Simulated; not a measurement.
# Br4S4, PBE: a self-consistent calculation at fixed positions

Program: an electronic-structure code (development build), plane waves with its own PAW datasets. The cell is strained, with displaced atoms. It was generated, and needn't be a real material.

## Input

Lengths are in Å, energies in eV and positions fractional. Keys for the starting density, mixing and convergence are left out.

```yaml
crystal:
  lattice:
    - [-13.389464, 0.059403, 0.093262]
    - [-0.003185, -3.356066, 2.724262]
    - [-0.033076, 3.329459, 2.689829]
  atoms:
    - { symbol: Br, position: [0.832664, 0.926639, 0.014074] }
    - { symbol: Br, position: [0.153633, 0.061192, 0.959267] }
    - { symbol: Br, position: [0.653625, 0.48591, 0.588267] }
    - { symbol: Br, position: [0.340591, 0.545594, 0.459286] }
    - { symbol: S, position: [0.95459, 0.189956, 0.399742] }
    - { symbol: S, position: [0.037187, 0.417826, 0.207452] }
    - { symbol: S, position: [0.543233, 0.67867, 0.921528] }
    - { symbol: S, position: [0.455011, 0.928789, 0.661129] }
kpoints:
  mp_grid: { grid: [2, 4, 4], shift: [0.5, 0.5, 0.5] }
magnetization:
  spin_polarized: false
scf:
  occupations: { method: fermi_dirac }
  lower_state_search: "off"
hamiltonian:
  pseudopotentials: { kind: paw }
  xc: pbe
basis:
  ecutwfc: 420
```

## Result

- Free energy: -14740.1859 eV per cell, -1842.5232 eV per atom (its zero depends on the PAW datasets)
- Energy extrapolated to zero smearing: -14740.1855 eV per cell
- Valence electrons: 52
- k-points at the start of the run: 16
- Spin: not polarised

Electrons near each atom are the smooth valence density's integral over a sphere (radii in Å: Br 1.40, S 1.32). The spheres may overlap, only waves up to 11 Å⁻¹ are summed, and the values aren't ionic charges.

| Atom | Electrons |
|---|---|
| Br 1 | 5.97 |
| Br 2 | 6.05 |
| Br 3 | 6.20 |
| Br 4 | 6.01 |
| S 5 | 5.66 |
| S 6 | 5.73 |
| S 7 | 5.48 |
| S 8 | 5.28 |

Long-wave Fourier components of the smooth valence density, as its integral over the cell times exp(-iG·r), in electrons:

| h k l | d, Å | Re | Im |
|---|---|---|---|
| 1 0 0 | 13.388 | -0.25 | 0.40 |
| 2 0 0 | 6.694 | 7.60 | 0.03 |
| 3 0 0 | 4.463 | 0.17 | -0.33 |
| 0 1 0 | 4.228 | -0.60 | 0.85 |
| 0 0 1 | 4.186 | 0.04 | 1.05 |
| 1 1 0 | 4.038 | 3.66 | -10.2 |
| 1 -1 0 | 4.026 | 6.76 | 9.92 |
| 1 0 1 | 4.014 | 4.15 | -9.16 |
| 1 0 -1 | 3.977 | 6.65 | 11.4 |
| 2 1 0 | 3.583 | -2.65 | 2.85 |
| 2 0 1 | 3.576 | 1.66 | -5.68 |
| 2 -1 0 | 3.567 | 1.89 | 4.76 |
| 2 0 -1 | 3.524 | -3.67 | -3.11 |
| 4 0 0 | 3.347 | -3.25 | -0.74 |

This state isn't known to be the ground state.
